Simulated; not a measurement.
# Cr2O4, r2SCAN +U: a self-consistent calculation at fixed positions

Program: an electronic-structure code (development build), plane waves with its own PAW datasets. The cell is a known structure type with other elements put in, at an estimated volume. It was generated, and needn't be a real material.

## Input

Lengths are in Å, energies in eV and positions fractional. Keys for the starting density, mixing and convergence are left out.

```yaml
crystal:
  lattice:
    - [4.46226265, 0.0, 0.0]
    - [0.0, 4.46226265, 0.0]
    - [0.0, 0.0, 2.93327583]
  atoms:
    - { symbol: Cr, position: [0.0, 0.0, 0.0], spin: 2.0 }
    - { symbol: Cr, position: [0.5, 0.5, 0.5], spin: 2.0 }
    - { symbol: O, position: [0.304, 0.304, 0.0] }
    - { symbol: O, position: [0.696, 0.696, 0.0] }
    - { symbol: O, position: [0.804, 0.196, 0.5] }
    - { symbol: O, position: [0.196, 0.804, 0.5] }
kpoints:
  mp_grid: { grid: [4, 4, 6], shift: [0.5, 0.5, 0.0] }
magnetization:
  spin_polarized: true
scf:
  occupations: { method: fermi_dirac }
hamiltonian:
  pseudopotentials: { kind: paw }
  xc: r2scan
  hubbard:
    projectors: all-electron-ortho-atomic
    sites: [{ species: Cr, l: d, u_eff: 6.45 }]
basis:
  ecutwfc: 500
```

## Result

- Free energy: -9033.3430 eV per cell, -1505.5572 eV per atom (its zero depends on the PAW datasets)
- Energy extrapolated to zero smearing: -9033.3109 eV per cell
- Valence electrons: 52
- k-points at the start of the run: 12
- Spin: collinear
- Total spin moment of the cell: about 4.0 μB

Electrons near each atom are the smooth valence density's integral over a sphere (radii in Å: Cr 1.40, O 0.95). The spheres may overlap, only waves up to 11 Å⁻¹ are summed, and the values aren't ionic charges. The spin moments are the program's own, from other spheres that don't overlap.

| Atom | Electrons | Spin moment, μB |
|---|---|---|
| Cr 1 | 14.52 | 2.34 |
| Cr 2 | 14.52 | 2.34 |
| O 3 | 5.76 | -0.41 |
| O 4 | 5.76 | -0.41 |
| O 5 | 5.76 | -0.41 |
| O 6 | 5.76 | -0.41 |

Long-wave Fourier components of the smooth valence density, as its integral over the cell times exp(-iG·r), in electrons:

| h k l | d, Å | Re | Im |
|---|---|---|---|
| 1 1 0 | 3.155 | 21.0 | 0.00 |
| 1 -1 0 | 3.155 | 21.0 | 0.00 |
| 0 1 1 | 2.451 | 10.8 | 0.00 |
| 0 1 -1 | 2.451 | 10.8 | 0.00 |
| 1 0 1 | 2.451 | 10.8 | 0.00 |
| 1 0 -1 | 2.451 | 10.8 | 0.00 |
| 0 2 0 | 2.231 | 3.86 | 0.00 |
| 2 0 0 | 2.231 | 3.86 | 0.00 |
| 1 1 1 | 2.148 | -11.8 | 0.00 |
| 1 1 -1 | 2.148 | -11.8 | 0.00 |
| 1 -1 1 | 2.148 | 11.8 | 0.00 |
| 1 -1 -1 | 2.148 | 11.8 | 0.00 |
| 1 2 0 | 1.996 | 7.21 | 0.00 |
| 1 -2 0 | 1.996 | -7.21 | 0.00 |

This state isn't known to be the ground state.
